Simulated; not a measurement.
# Te6I2Ge2, PBE: a self-consistent calculation at fixed positions

Program: an electronic-structure code (development build), plane waves with its own PAW datasets. The cell is a known structure type with other elements put in, then strained and with its atoms displaced. It was generated, and needn't be a real material.

## Input

Lengths are in Å, energies in eV and positions fractional. Keys for the starting density, mixing and convergence are left out.

```yaml
crystal:
  lattice:
    - [7.460438, -0.001198, -0.020529]
    - [-3.731256, 6.462403, -0.044613]
    - [-3.751111, 2.091114, 7.561531]
  atoms:
    - { symbol: Te, position: [0.940307, 0.716004, 0.726677] }
    - { symbol: Te, position: [0.255984, 0.468216, 0.774383] }
    - { symbol: Te, position: [0.541177, 0.154315, 0.683792] }
    - { symbol: Te, position: [0.112682, 0.273219, 0.272527] }
    - { symbol: Te, position: [0.737831, 0.57812, 0.266697] }
    - { symbol: Te, position: [0.481059, 0.97973, 0.246435] }
    - { symbol: I, position: [0.326049, 0.66588, 0.94659] }
    - { symbol: I, position: [0.686285, 0.316086, 0.964961] }
    - { symbol: Ge, position: [0.053877, 0.935894, 0.182493] }
    - { symbol: Ge, position: [0.941825, 0.078338, 0.848312] }
kpoints:
  mp_grid: { grid: [3, 3, 3], shift: [0.5, 0.5, 0.0] }
magnetization:
  spin_polarized: false
scf:
  occupations: { method: fermi_dirac }
  lower_state_search: "off"
hamiltonian:
  pseudopotentials: { kind: paw }
  xc: pbe
basis:
  ecutwfc: 420
```

## Result

- Free energy: -65488.6327 eV per cell, -6548.8633 eV per atom (its zero depends on the PAW datasets)
- Energy extrapolated to zero smearing: -65488.5341 eV per cell
- Valence electrons: 158
- k-points at the start of the run: 14
- Spin: not polarised

Electrons near each atom are the smooth valence density's integral over a sphere (radii in Å: Te 1.40, I 1.40, Ge 1.40). The spheres may overlap, only waves up to 11 Å⁻¹ are summed, and the values aren't ionic charges.

| Atom | Electrons |
|---|---|
| Te 1 | 13.99 |
| Te 2 | 14.44 |
| Te 3 | 13.99 |
| Te 4 | 13.99 |
| Te 5 | 14.01 |
| Te 6 | 13.96 |
| I 7 | 15.34 |
| I 8 | 15.02 |
| Ge 9 | 12.81 |
| Ge 10 | 12.66 |

Long-wave Fourier components of the smooth valence density, as its integral over the cell times exp(-iG·r), in electrons:

| h k l | d, Å | Re | Im |
|---|---|---|---|
| 0 0 1 | 7.569 | 33.3 | 5.64 |
| 0 1 0 | 6.242 | 0.12 | -7.84 |
| 1 -1 -1 | 6.209 | 2.20 | 22.1 |
| 1 0 0 | 6.192 | 5.80 | -1.17 |
| 1 0 -1 | 5.647 | -0.84 | -2.35 |
| 1 -1 0 | 5.625 | -4.14 | -6.19 |
| 0 1 1 | 5.575 | -1.77 | -12.6 |
| 0 1 -1 | 4.301 | -6.04 | 12.9 |
| 1 -1 -2 | 4.257 | 9.96 | 4.27 |
| 1 0 1 | 4.237 | 3.49 | -2.67 |
| 0 0 2 | 3.784 | -52.1 | 11.4 |
| 1 0 -2 | 3.738 | -18.6 | 0.95 |
| 1 -2 -1 | 3.731 | 13.7 | -20.0 |
| 2 -1 -1 | 3.730 | 18.0 | -2.74 |

This state isn't known to be the ground state.
